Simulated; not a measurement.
# PdO2Ag2, PBE0: a self-consistent calculation at fixed positions

Program: an electronic-structure code (development build), plane waves with its own PAW datasets. The cell is strained, with displaced atoms. It was generated, and needn't be a real material.

## Input

Lengths are in Å, energies in eV and positions fractional. Keys for the starting density, mixing and convergence are left out.

```yaml
crystal:
  lattice:
    - [0.016908, 3.052579, 0.002865]
    - [4.627195, 0.025605, -0.014955]
    - [2.338299, 1.534379, -5.091836]
  atoms:
    - { symbol: Pd, position: [0.999753, 0.991248, 0.005266], spin: 1.0 }
    - { symbol: O, position: [0.370009, 0.85971, 0.280392] }
    - { symbol: O, position: [0.625758, 0.144605, 0.720087] }
    - { symbol: Ag, position: [0.349023, 0.349881, 0.293062] }
    - { symbol: Ag, position: [0.641804, 0.641655, 0.716836] }
kpoints:
  mp_grid: { grid: [4, 3, 2], shift: [0, 0, 0] }
magnetization:
  spin_polarized: true
scf:
  occupations: { method: gaussian, width: 0.1799 }
hamiltonian:
  pseudopotentials: { kind: paw }
  xc: pbe0
basis:
  ecutwfc: 420
```

## Result

The hybrid ran on the mesh above. Its free energy and density were then corrected to a 6×4×4 mesh, by adding the change that a PBE run showed between the two meshes.

- Free energy: -23291.5545 eV per cell, -4658.3109 eV per atom (its zero depends on the PAW datasets)
- Valence electrons: 68
- k-points at the start of the run: 14
- Spin: collinear, with every site's spin moment under 0.01 μB

Electrons near each atom are the smooth valence density's integral over a sphere (radii in Å: Pd 1.40, O 0.95, Ag 1.40). The spheres may overlap, only waves up to 11 Å⁻¹ are summed, and the values aren't ionic charges.

| Atom | Electrons |
|---|---|
| Pd 1 | 17.40 |
| O 2 | 5.60 |
| O 3 | 5.58 |
| Ag 4 | 17.92 |
| Ag 5 | 17.92 |

Long-wave Fourier components of the smooth valence density, as its integral over the cell times exp(-iG·r), in electrons:

| h k l | d, Å | Re | Im |
|---|---|---|---|
| 0 0 1 | 5.086 | 5.45 | -0.26 |
| 0 1 1 | 4.222 | 1.74 | 0.30 |
| 0 1 0 | 4.201 | 2.03 | 0.19 |
| 1 0 0 | 2.925 | -9.75 | -0.50 |
| 1 0 1 | 2.922 | -9.29 | -0.38 |
| 0 1 2 | 2.743 | 24.8 | -0.76 |
| 0 1 -1 | 2.727 | 24.8 | 2.27 |
| 1 1 1 | 2.561 | 24.5 | 0.80 |
| 0 0 2 | 2.543 | -16.8 | 0.57 |
| 1 -1 0 | 2.535 | 24.3 | -0.69 |
| 0 2 1 | 2.313 | 36.1 | 0.92 |
| 1 1 2 | 2.289 | 6.50 | -0.06 |
| 1 1 0 | 2.286 | 4.62 | 0.22 |
| 1 -1 -1 | 2.273 | 4.82 | -0.32 |

This state isn't known to be the ground state.
